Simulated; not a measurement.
# Ni3Se2, HSE06: a self-consistent calculation at fixed positions

Program: an electronic-structure code (development build), plane waves with its own PAW datasets. The cell is strained, with displaced atoms. It was generated, and needn't be a real material.

## Input

Lengths are in Å, energies in eV and positions fractional. Keys for the starting density, mixing and convergence are left out.

```yaml
crystal:
  lattice:
    - [4.306331, -0.002741, -0.004731]
    - [-0.034306, 4.314117, 0.005072]
    - [-0.036275, -0.026799, 4.305862]
  atoms:
    - { symbol: Ni, position: [0.990243, 0.245516, 0.750525] }
    - { symbol: Ni, position: [0.753125, 0.002489, 0.266779] }
    - { symbol: Ni, position: [0.254757, 0.741966, 0.000509] }
    - { symbol: Se, position: [0.266183, 0.268708, 0.259485] }
    - { symbol: Se, position: [0.731127, 0.750795, 0.738124] }
kpoints:
  mp_grid: { grid: [3, 3, 3], shift: [0, 0, 0] }
magnetization:
  spin_polarized: false
scf:
  occupations: { method: fermi_dirac }
hamiltonian:
  pseudopotentials: { kind: paw }
  xc: hse06
basis:
  ecutwfc: 420
```

## Result

The hybrid ran on the mesh above. Its free energy and density were then corrected to a 4×4×4 mesh, by adding the change that a PBE run showed between the two meshes.

- Free energy: -28455.1540 eV per cell, -5691.0308 eV per atom (its zero depends on the PAW datasets)
- Valence electrons: 86
- k-points at the start of the run: 14
- Spin: not polarised

Electrons near each atom are the smooth valence density's integral over a sphere (radii in Å: Ni 1.38, Se 1.40). The spheres may overlap, only waves up to 11 Å⁻¹ are summed, and the values aren't ionic charges.

| Atom | Electrons |
|---|---|
| Ni 1 | 17.77 |
| Ni 2 | 17.81 |
| Ni 3 | 17.79 |
| Se 4 | 15.20 |
| Se 5 | 15.24 |

Long-wave Fourier components of the smooth valence density, as its integral over the cell times exp(-iG·r), in electrons:

| h k l | d, Å | Re | Im |
|---|---|---|---|
| 0 1 0 | 4.314 | 13.7 | -0.17 |
| 1 0 0 | 4.306 | 12.5 | 0.93 |
| 0 0 1 | 4.306 | 12.2 | 0.02 |
| 1 -1 0 | 3.061 | 7.67 | 30.2 |
| 1 0 -1 | 3.059 | 8.66 | -28.7 |
| 0 1 -1 | 3.055 | 6.07 | 25.5 |
| 0 1 1 | 3.040 | -10.2 | 1.60 |
| 1 1 0 | 3.035 | -6.02 | 1.46 |
| 1 0 1 | 3.030 | -9.07 | -2.08 |
| 1 -1 -1 | 2.499 | -12.5 | 0.13 |
| 1 1 -1 | 2.493 | -14.1 | -1.62 |
| 1 -1 1 | 2.491 | -14.6 | -0.84 |
| 1 1 1 | 2.469 | 41.0 | -0.65 |
| 0 2 0 | 2.157 | -27.6 | -0.11 |

This state isn't known to be the ground state.
